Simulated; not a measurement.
# Ag6S8P2, r2SCAN: a self-consistent calculation at fixed positions

Program: an electronic-structure code (development build), plane waves with its own PAW datasets. The cell matches entry 7706793 of the Crystallography Open Database, at 1.013 times its volume per atom.

## Input

Lengths are in Å, energies in eV and positions fractional. Keys for the starting density, mixing and convergence are left out.

```yaml
crystal:
  lattice:
    - [7.672198, 0.0, 0.0]
    - [0.0, 6.883212, 0.0]
    - [0.0, 0.0, 6.526435]
  atoms:
    - { symbol: Ag, position: [0.5, 0.6452, 0.3811] }
    - { symbol: Ag, position: [0.0, 0.3548, 0.8811] }
    - { symbol: Ag, position: [0.77154, 0.20168, 0.43117] }
    - { symbol: Ag, position: [0.72846, 0.79832, 0.93117] }
    - { symbol: Ag, position: [0.22846, 0.20168, 0.43117] }
    - { symbol: Ag, position: [0.27154, 0.79832, 0.93117] }
    - { symbol: S, position: [0.7809, 0.8416, 0.3091] }
    - { symbol: S, position: [0.7191, 0.1584, 0.8091] }
    - { symbol: S, position: [0.2191, 0.8416, 0.3091] }
    - { symbol: S, position: [0.2809, 0.1584, 0.8091] }
    - { symbol: S, position: [0.0, 0.6922, 0.7205] }
    - { symbol: S, position: [0.5, 0.3078, 0.2205] }
    - { symbol: S, position: [0.0, 0.421, 0.2782] }
    - { symbol: S, position: [0.5, 0.579, 0.7782] }
    - { symbol: P, position: [0.0, 0.6953, 0.4049] }
    - { symbol: P, position: [0.5, 0.3047, 0.9049] }
kpoints:
  mp_grid: { grid: [3, 3, 3], shift: [0.0, 0.0, 0.5] }
magnetization:
  spin_polarized: false
scf:
  occupations: { method: fermi_dirac, width: 0.0209 }
  lower_state_search: "off"
hamiltonian:
  pseudopotentials: { kind: paw }
  xc: r2scan
basis:
  ecutwfc: 500
```

## Result

- Free energy: -54392.7698 eV per cell, -3399.5481 eV per atom (its zero depends on the PAW datasets)
- Energy extrapolated to zero smearing: -54392.7698 eV per cell
- Valence electrons: 172
- k-points at the start of the run: 8
- Spin: not polarised

Electrons near each atom are the smooth valence density's integral over a sphere (radii in Å: Ag 1.40, S 1.32, P 1.39). The spheres may overlap, only waves up to 11 Å⁻¹ are summed, and the values aren't ionic charges.

| Atom | Electrons |
|---|---|
| Ag 1 | 18.00 |
| Ag 2 | 18.00 |
| Ag 3 | 18.04 |
| Ag 4 | 18.04 |
| Ag 5 | 18.04 |
| Ag 6 | 18.04 |
| S 7 | 5.51 |
| S 8 | 5.51 |
| S 9 | 5.51 |
| S 10 | 5.51 |
| S 11 | 5.52 |
| S 12 | 5.52 |
| S 13 | 5.53 |
| S 14 | 5.53 |
| P 15 | 5.49 |
| P 16 | 5.49 |

Long-wave Fourier components of the smooth valence density, as its integral over the cell times exp(-iG·r), in electrons:

| h k l | d, Å | Re | Im |
|---|---|---|---|
| 0 1 0 | 6.883 | -4.73 | 0.00 |
| 1 1 0 | 5.123 | 0.00 | -20.7 |
| 1 -1 0 | 5.123 | 0.00 | 20.7 |
| 1 0 1 | 4.971 | 5.91 | 11.4 |
| 1 0 -1 | 4.971 | 5.91 | -11.4 |
| 0 1 1 | 4.736 | -3.58 | 25.7 |
| 0 1 -1 | 4.736 | 3.58 | 25.7 |
| 1 1 1 | 4.030 | -13.0 | -10.1 |
| 1 1 -1 | 4.030 | -13.0 | 10.1 |
| 1 -1 1 | 4.030 | -13.0 | -10.1 |
| 1 -1 -1 | 4.030 | -13.0 | 10.1 |
| 2 0 0 | 3.836 | -21.4 | 0.00 |
| 0 2 0 | 3.442 | -61.9 | 0.00 |
| 2 1 0 | 3.351 | -47.4 | 0.00 |

This state isn't known to be the ground state.
